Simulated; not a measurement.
# AlS2As2, PBE: a self-consistent calculation at fixed positions

Program: an electronic-structure code (development build), plane waves with its own PAW datasets. The cell is a known structure type with other elements put in, then strained and with its atoms displaced. It was generated, and needn't be a real material.

## Input

Lengths are in Å, energies in eV and positions fractional. Keys for the starting density, mixing and convergence are left out.

```yaml
crystal:
  lattice:
    - [3.705191, -0.00138, -0.05724]
    - [-1.85379, 3.255651, 0.055704]
    - [-1.984357, 1.157448, 8.517775]
  atoms:
    - { symbol: Al, position: [0.865532, 0.988336, 0.978741] }
    - { symbol: S, position: [0.211169, 0.840216, 0.612034] }
    - { symbol: S, position: [0.84614, 0.255326, 0.367057] }
    - { symbol: As, position: [0.378222, 0.572248, 0.239231] }
    - { symbol: As, position: [0.61389, 0.436865, 0.780465] }
kpoints:
  mp_grid: { grid: [6, 6, 2], shift: [0.5, 0.0, 0.0] }
magnetization:
  spin_polarized: false
scf:
  occupations: { method: fermi_dirac }
  lower_state_search: "off"
hamiltonian:
  pseudopotentials: { kind: paw }
  xc: pbe
basis:
  ecutwfc: 420
```

## Result

- Free energy: -12051.9283 eV per cell, -2410.3857 eV per atom (its zero depends on the PAW datasets)
- Energy extrapolated to zero smearing: -12051.8722 eV per cell
- Valence electrons: 45
- k-points at the start of the run: 36
- Spin: not polarised

Electrons near each atom are the smooth valence density's integral over a sphere (radii in Å: Al 1.40, S 1.32, As 1.40). The spheres may overlap, only waves up to 11 Å⁻¹ are summed, and the values aren't ionic charges.

| Atom | Electrons |
|---|---|
| Al 1 | 1.88 |
| S 2 | 5.13 |
| S 3 | 5.35 |
| As 4 | 14.07 |
| As 5 | 13.94 |

Long-wave Fourier components of the smooth valence density, as its integral over the cell times exp(-iG·r), in electrons:

| h k l | d, Å | Re | Im |
|---|---|---|---|
| 0 0 1 | 8.476 | -1.70 | -0.39 |
| 0 0 2 | 4.238 | -21.4 | 3.21 |
| 0 1 0 | 3.221 | -16.9 | 0.14 |
| 1 -1 -1 | 3.208 | -16.7 | -1.66 |
| 1 0 0 | 3.186 | -12.6 | -0.34 |
| 0 1 1 | 3.166 | 1.84 | 0.68 |
| 1 0 -1 | 3.134 | 7.16 | 2.64 |
| 1 -1 0 | 3.095 | 4.17 | 0.32 |
| 1 -1 -2 | 2.914 | -8.57 | -1.98 |
| 0 1 -1 | 2.877 | -7.73 | -1.23 |
| 1 0 1 | 2.850 | -13.0 | 0.68 |
| 0 0 3 | 2.825 | -3.98 | 2.14 |
| 0 1 2 | 2.762 | 22.8 | -3.46 |
| 1 0 -2 | 2.743 | 20.6 | 1.32 |

This state isn't known to be the ground state.
